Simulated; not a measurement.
# Pd4Sm4Pb2, a composed functional: a self-consistent calculation at fixed positions

Program: an electronic-structure code (development build), plane waves with its own PAW datasets. The cell matches entry 1532873 of the Crystallography Open Database, at 0.964 times its volume per atom.

## Input

Lengths are in Å, energies in eV and positions fractional. Keys for the starting density, mixing and convergence are left out.

```yaml
crystal:
  lattice:
    - [7.71472995, 0.0, 0.0]
    - [0.0, 7.71472995, 0.0]
    - [0.0, 0.0, 3.7131164]
  atoms:
    - { symbol: Pd, position: [0.3745, 0.8745, 0.0] }
    - { symbol: Pd, position: [0.1255, 0.3745, 0.0] }
    - { symbol: Pd, position: [0.6255, 0.1255, 0.0] }
    - { symbol: Pd, position: [0.8745, 0.6255, 0.0] }
    - { symbol: Sm, position: [0.176, 0.676, 0.5] }
    - { symbol: Sm, position: [0.324, 0.176, 0.5] }
    - { symbol: Sm, position: [0.824, 0.324, 0.5] }
    - { symbol: Sm, position: [0.676, 0.824, 0.5] }
    - { symbol: Pb, position: [0.0, 0.0, 0.0] }
    - { symbol: Pb, position: [0.5, 0.5, 0.0] }
kpoints:
  mp_grid: { grid: [3, 3, 5], shift: [0.5, 0.5, 0.0] }
magnetization:
  spin_polarized: false
scf:
  occupations: { method: fermi_dirac, width: 0.1063 }
  lower_state_search: "off"
hamiltonian:
  pseudopotentials: { kind: paw }
  xc: { exchange: rpw86, correlation: pbe }
basis:
  ecutwfc: 420
```

## Result

- Free energy: -85266.2911 eV per cell, -8526.6291 eV per atom (its zero depends on the PAW datasets)
- Energy extrapolated to zero smearing: -85265.0384 eV per cell
- Valence electrons: 164
- k-points at the start of the run: 9
- Spin: not polarised

Electrons near each atom are the smooth valence density's integral over a sphere (radii in Å: Pd 1.40, Sm 1.40, Pb 1.40). The spheres may overlap, only waves up to 11 Å⁻¹ are summed, and the values aren't ionic charges.

| Atom | Electrons |
|---|---|
| Pd 1 | 17.42 |
| Pd 2 | 17.42 |
| Pd 3 | 17.42 |
| Pd 4 | 17.42 |
| Sm 5 | 13.80 |
| Sm 6 | 13.80 |
| Sm 7 | 13.80 |
| Sm 8 | 13.80 |
| Pb 9 | 12.15 |
| Pb 10 | 12.15 |

Long-wave Fourier components of the smooth valence density, as its integral over the cell times exp(-iG·r), in electrons:

| h k l | d, Å | Re | Im |
|---|---|---|---|
| 1 1 0 | 5.455 | -18.9 | 0.00 |
| 1 -1 0 | 5.455 | -18.9 | 0.00 |
| 0 2 0 | 3.857 | -7.14 | 0.00 |
| 2 0 0 | 3.857 | -7.14 | 0.00 |
| 0 0 1 | 3.713 | 30.7 | 0.00 |
| 1 2 0 | 3.450 | 8.46 | 0.00 |
| 1 -2 0 | 3.450 | -8.46 | 0.00 |
| 2 1 0 | 3.450 | -8.46 | 0.00 |
| 2 -1 0 | 3.450 | 8.46 | 0.00 |
| 1 1 1 | 3.070 | -1.16 | 0.00 |
| 1 1 -1 | 3.070 | -1.16 | 0.00 |
| 1 -1 1 | 3.070 | -1.16 | 0.00 |
| 1 -1 -1 | 3.070 | -1.16 | 0.00 |
| 2 2 0 | 2.728 | 24.7 | 0.00 |

This state isn't known to be the ground state.
